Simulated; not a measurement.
# La2S3Tl2, r2SCAN: a self-consistent calculation at fixed positions

Program: an electronic-structure code (development build), plane waves with its own PAW datasets. The cell is a crystal's, with a point defect. It was generated, and needn't be a real material.

## Input

Lengths are in Å, energies in eV and positions fractional. Keys for the starting density, mixing and convergence are left out.

```yaml
crystal:
  lattice:
    - [6.130484, 3.423768, 0.126328]
    - [-2.101471, 3.524186, -0.024687]
    - [2.177835, 1.168101, 7.130421]
  atoms:
    - { symbol: La, position: [0.989541, 0.519534, 0.514249] }
    - { symbol: La, position: [0.482924, 0.002846, 0.492322] }
    - { symbol: S, position: [0.260787, 0.477726, 0.685104] }
    - { symbol: S, position: [0.76015, 0.973191, 0.701856] }
    - { symbol: S, position: [0.716755, 0.50572, 0.305646] }
    - { symbol: Tl, position: [0.990623, 0.008825, 0.010239] }
    - { symbol: Tl, position: [0.493351, 0.502586, 0.02218] }
kpoints:
  mp_grid: { grid: [3, 5, 3], shift: [0.0, 0.5, 0.5] }
magnetization:
  spin_polarized: false
scf:
  occupations: { method: gaussian, width: 0.0771 }
  lower_state_search: "off"
hamiltonian:
  pseudopotentials: { kind: paw }
  xc: r2scan
basis:
  ecutwfc: 500
```

## Result

- Free energy: -38172.5211 eV per cell, -5453.2173 eV per atom (its zero depends on the PAW datasets)
- Energy extrapolated to zero smearing: -38172.5193 eV per cell
- Valence electrons: 66
- k-points at the start of the run: 23
- Spin: not polarised

Electrons near each atom are the smooth valence density's integral over a sphere (radii in Å: La 1.40, S 1.32, Tl 1.40). The spheres may overlap, only waves up to 11 Å⁻¹ are summed, and the values aren't ionic charges.

| Atom | Electrons |
|---|---|
| La 1 | 8.30 |
| La 2 | 8.32 |
| S 3 | 5.53 |
| S 4 | 5.44 |
| S 5 | 5.47 |
| Tl 6 | 11.19 |
| Tl 7 | 11.19 |

Long-wave Fourier components of the smooth valence density, as its integral over the cell times exp(-iG·r), in electrons:

| h k l | d, Å | Re | Im |
|---|---|---|---|
| 0 0 1 | 7.085 | -0.45 | 2.92 |
| 1 0 0 | 6.592 | -1.12 | 4.85 |
| 1 0 1 | 5.954 | 4.67 | 2.18 |
| 1 0 -1 | 4.164 | -3.00 | -2.98 |
| 0 1 0 | 4.101 | -3.91 | 0.55 |
| 1 0 2 | 3.695 | -2.20 | -3.87 |
| 0 1 -1 | 3.567 | 1.68 | -4.04 |
| 0 0 2 | 3.542 | 18.3 | -6.08 |
| 0 1 1 | 3.532 | 1.54 | 2.24 |
| 1 -1 0 | 3.518 | 8.46 | 3.06 |
| 2 0 1 | 3.481 | 7.40 | -4.62 |
| 1 1 0 | 3.447 | 6.06 | 3.37 |
| 1 -1 1 | 3.426 | 15.5 | 0.49 |
| 1 1 1 | 3.331 | 15.7 | -3.63 |

This state isn't known to be the ground state.
